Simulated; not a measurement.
# Ba2CuWO6, PBE: a self-consistent calculation at fixed positions

Program: an electronic-structure code (development build), plane waves with its own PAW datasets. The cell is strained, with displaced atoms. It was generated, and needn't be a real material.

## Input

Lengths are in Å, energies in eV and positions fractional. Keys for the starting density, mixing and convergence are left out.

```yaml
crystal:
  lattice:
    - [-0.005397, 5.555539, -0.00127]
    - [5.572152, -0.005397, 0.012347]
    - [2.773795, 2.776056, -4.300067]
  atoms:
    - { symbol: Ba, position: [0.742694, 0.233811, 0.521036] }
    - { symbol: Ba, position: [0.223709, 0.76069, 0.49177] }
    - { symbol: Cu, position: [0.998304, 0.01694, 0.994455] }
    - { symbol: W, position: [0.485485, 0.510892, 0.978831] }
    - { symbol: O, position: [0.23487, 0.289227, 0.00259] }
    - { symbol: O, position: [0.270906, 0.763926, 0.00663] }
    - { symbol: O, position: [0.756095, 0.710549, 0.010049] }
    - { symbol: O, position: [0.706281, 0.242285, 0.021395] }
    - { symbol: O, position: [0.249985, 0.281314, 0.435768] }
    - { symbol: O, position: [0.734517, 0.730241, 0.537914] }
kpoints:
  mp_grid: { grid: [4, 4, 4], shift: [0.5, 0.0, 0.5] }
magnetization:
  spin_polarized: false
scf:
  occupations: { method: fermi_dirac }
  lower_state_search: "off"
hamiltonian:
  pseudopotentials: { kind: paw }
  xc: pbe
basis:
  ecutwfc: 420
```

## Result

- Free energy: -32320.2977 eV per cell, -3232.0298 eV per atom (its zero depends on the PAW datasets)
- Energy extrapolated to zero smearing: -32320.2398 eV per cell
- Valence electrons: 89
- k-points at the start of the run: 32
- Spin: not polarised

Electrons near each atom are the smooth valence density's integral over a sphere (radii in Å: Ba 1.40, Cu 1.40, W 1.40, O 0.95). The spheres may overlap, only waves up to 11 Å⁻¹ are summed, and the values aren't ionic charges.

| Atom | Electrons |
|---|---|
| Ba 1 | 7.42 |
| Ba 2 | 7.42 |
| Cu 3 | 18.52 |
| W 4 | 13.86 |
| O 5 | 5.84 |
| O 6 | 5.76 |
| O 7 | 5.68 |
| O 8 | 5.72 |
| O 9 | 5.71 |
| O 10 | 5.74 |

Long-wave Fourier components of the smooth valence density, as its integral over the cell times exp(-iG·r), in electrons:

| h k l | d, Å | Re | Im |
|---|---|---|---|
| 0 1 0 | 4.688 | 3.83 | -1.01 |
| 1 0 1 | 4.669 | 1.30 | -1.83 |
| 0 1 1 | 4.669 | 2.70 | -1.77 |
| 1 0 0 | 4.667 | 5.32 | -0.78 |
| 0 0 1 | 4.306 | 25.7 | 0.11 |
| 1 -1 0 | 3.938 | 24.5 | 2.61 |
| 1 1 1 | 3.930 | 24.7 | 0.33 |
| 1 -1 1 | 2.911 | 18.6 | 2.98 |
| 1 1 0 | 2.907 | 18.6 | -0.32 |
| 1 -1 -1 | 2.901 | 18.6 | 1.17 |
| 1 1 2 | 2.899 | 19.1 | -0.19 |
| 0 2 1 | 2.786 | 18.8 | -1.08 |
| 2 0 1 | 2.778 | 17.7 | 4.74 |
| 0 1 -1 | 2.556 | 9.10 | -1.20 |

This state isn't known to be the ground state.
